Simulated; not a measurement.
# AlS4Cd2, a composed functional: a self-consistent calculation at fixed positions

Program: an electronic-structure code (development build), plane waves with its own PAW datasets. The system is an isolated atom, molecule or cluster in a periodic box.

## Input

Lengths are in Å, energies in eV and positions fractional. Keys for the starting density, mixing and convergence are left out.

```yaml
crystal:
  lattice:
    - [19.04207, 0.0, 0.0]
    - [0.0, 19.04207, 0.0]
    - [0.0, 0.0, 19.04207]
  atoms:
    - { symbol: Al, position: [0.5, 0.5, 0.5] }
    - { symbol: S, position: [0.57291432, 0.424169107, 0.435084764] }
    - { symbol: Cd, position: [0.64582864, 0.5, 0.364759924] }
    - { symbol: S, position: [0.569997747, 0.57291432, 0.294435085] }
    - { symbol: S, position: [0.424169107, 0.42708568, 0.564915236] }
    - { symbol: S, position: [0.42708568, 0.575830893, 0.435084764] }
    - { symbol: Cd, position: [0.35417136, 0.5, 0.364759924] }
kpoints:
  mp_grid: { grid: [1, 1, 1], shift: [0, 0, 0] }
magnetization:
  spin_polarized: false
scf:
  occupations: { method: gaussian, width: 0.0692 }
hamiltonian:
  pseudopotentials: { kind: paw }
  xc:
    exchange: hjs_pbesol
    correlation: pbesol
    exx: { coeff: 0.214, omega: 0.235 }
basis:
  ecutwfc: 420
```

## Result

- Free energy: -20487.8336 eV per cell, -2926.8334 eV per atom (its zero depends on the PAW datasets)
- Valence electrons: 67
- k-points at the start of the run: 1
- Spin: not polarised

Electrons near each atom are the smooth valence density's integral over a sphere (radii in Å: Al 1.40, S 1.32, Cd 1.40). The spheres may overlap, only waves up to 11 Å⁻¹ are summed, and the values aren't ionic charges.

| Atom | Electrons |
|---|---|
| Al 1 | 1.95 |
| S 2 | 5.22 |
| Cd 3 | 18.70 |
| S 4 | 5.00 |
| S 5 | 5.02 |
| S 6 | 5.18 |
| Cd 7 | 18.54 |

Long-wave Fourier components of the smooth valence density, as its integral over the cell times exp(-iG·r), in electrons:

| h k l | d, Å | Re | Im |
|---|---|---|---|
| 0 0 1 | 19.042 | -46.7 | -37.4 |
| 0 1 0 | 19.042 | -63.2 | -0.03 |
| 1 0 0 | 19.042 | -48.3 | -0.16 |
| 0 1 1 | 13.465 | 47.6 | 37.8 |
| 0 1 -1 | 13.465 | 40.3 | -34.3 |
| 1 0 1 | 13.465 | 37.8 | 26.8 |
| 1 0 -1 | 13.465 | 30.5 | -23.1 |
| 1 1 0 | 13.465 | 45.2 | 0.16 |
| 1 -1 0 | 13.465 | 45.0 | 0.15 |
| 1 1 1 | 10.994 | -39.0 | -27.3 |
| 1 1 -1 | 10.994 | -26.2 | 21.0 |
| 1 -1 1 | 10.994 | -31.0 | -23.6 |
| 1 -1 -1 | 10.994 | -31.0 | 23.4 |
| 0 0 2 | 9.521 | 4.37 | 44.4 |

This state isn't known to be the ground state.
